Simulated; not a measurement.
# SbFe2Na3O6, PBE: a self-consistent calculation at fixed positions

Program: an electronic-structure code (development build), plane waves with its own PAW datasets. The cell is a known structure type with other elements put in, then strained and with its atoms displaced. It was generated, and needn't be a real material.

## Input

Lengths are in Å, energies in eV and positions fractional. Keys for the starting density, mixing and convergence are left out.

```yaml
crystal:
  lattice:
    - [2.601189, 4.61769, -0.100805]
    - [2.618085, -4.627471, 0.040168]
    - [1.825976, 0.07696, -5.251259]
  atoms:
    - { symbol: Sb, position: [0.995438, 0.017511, 0.003848] }
    - { symbol: Fe, position: [0.678786, 0.3402, 0.983713] }
    - { symbol: Fe, position: [0.34114, 0.680711, 0.001493] }
    - { symbol: Na, position: [0.515548, 0.507607, 0.505985] }
    - { symbol: Na, position: [0.849161, 0.169938, 0.497297] }
    - { symbol: Na, position: [0.153526, 0.816986, 0.509647] }
    - { symbol: O, position: [0.625761, 0.924892, 0.214288] }
    - { symbol: O, position: [0.045971, 0.369043, 0.789101] }
    - { symbol: O, position: [0.360958, 0.047354, 0.808065] }
    - { symbol: O, position: [0.936596, 0.62247, 0.210548] }
    - { symbol: O, position: [0.755091, 0.760128, 0.826511] }
    - { symbol: O, position: [0.245779, 0.24087, 0.198611] }
kpoints:
  mp_grid: { grid: [4, 4, 4], shift: [0.0, 0.5, 0.0] }
magnetization:
  spin_polarized: false
scf:
  occupations: { method: fermi_dirac }
  lower_state_search: "off"
hamiltonian:
  pseudopotentials: { kind: paw }
  xc: pbe
basis:
  ecutwfc: 420
```

## Result

- Free energy: -23307.6559 eV per cell, -1942.3047 eV per atom (its zero depends on the PAW datasets)
- Energy extrapolated to zero smearing: -23307.6044 eV per cell
- Valence electrons: 110
- k-points at the start of the run: 32
- Spin: not polarised

Electrons near each atom are the smooth valence density's integral over a sphere (radii in Å: Sb 1.40, Fe 1.40, Na 1.40, O 0.95). The spheres may overlap, only waves up to 11 Å⁻¹ are summed, and the values aren't ionic charges.

| Atom | Electrons |
|---|---|
| Sb 1 | 14.67 |
| Fe 2 | 15.89 |
| Fe 3 | 15.90 |
| Na 4 | 8.56 |
| Na 5 | 8.62 |
| Na 6 | 8.56 |
| O 7 | 5.81 |
| O 8 | 5.79 |
| O 9 | 5.75 |
| O 10 | 5.70 |
| O 11 | 5.81 |
| O 12 | 5.77 |

Long-wave Fourier components of the smooth valence density, as its integral over the cell times exp(-iG·r), in electrons:

| h k l | d, Å | Re | Im |
|---|---|---|---|
| 0 0 1 | 5.228 | 26.6 | 1.05 |
| 1 -1 0 | 4.621 | -0.31 | 1.52 |
| 0 1 0 | 4.361 | 0.35 | 0.94 |
| 1 0 0 | 4.311 | 2.35 | 2.06 |
| 1 0 1 | 3.995 | -2.43 | 0.42 |
| 0 1 1 | 3.953 | 2.19 | -0.92 |
| 1 -1 1 | 3.516 | -0.38 | -0.84 |
| 1 -1 -1 | 3.411 | -3.48 | 2.37 |
| 0 1 -1 | 2.957 | -2.18 | 0.51 |
| 1 0 -1 | 2.910 | -3.25 | 0.73 |
| 1 0 2 | 2.629 | -7.75 | 0.04 |
| 1 -2 0 | 2.626 | 7.92 | 4.49 |
| 0 0 2 | 2.614 | 27.6 | 2.38 |
| 0 1 2 | 2.594 | -2.94 | 0.72 |

This state isn't known to be the ground state.
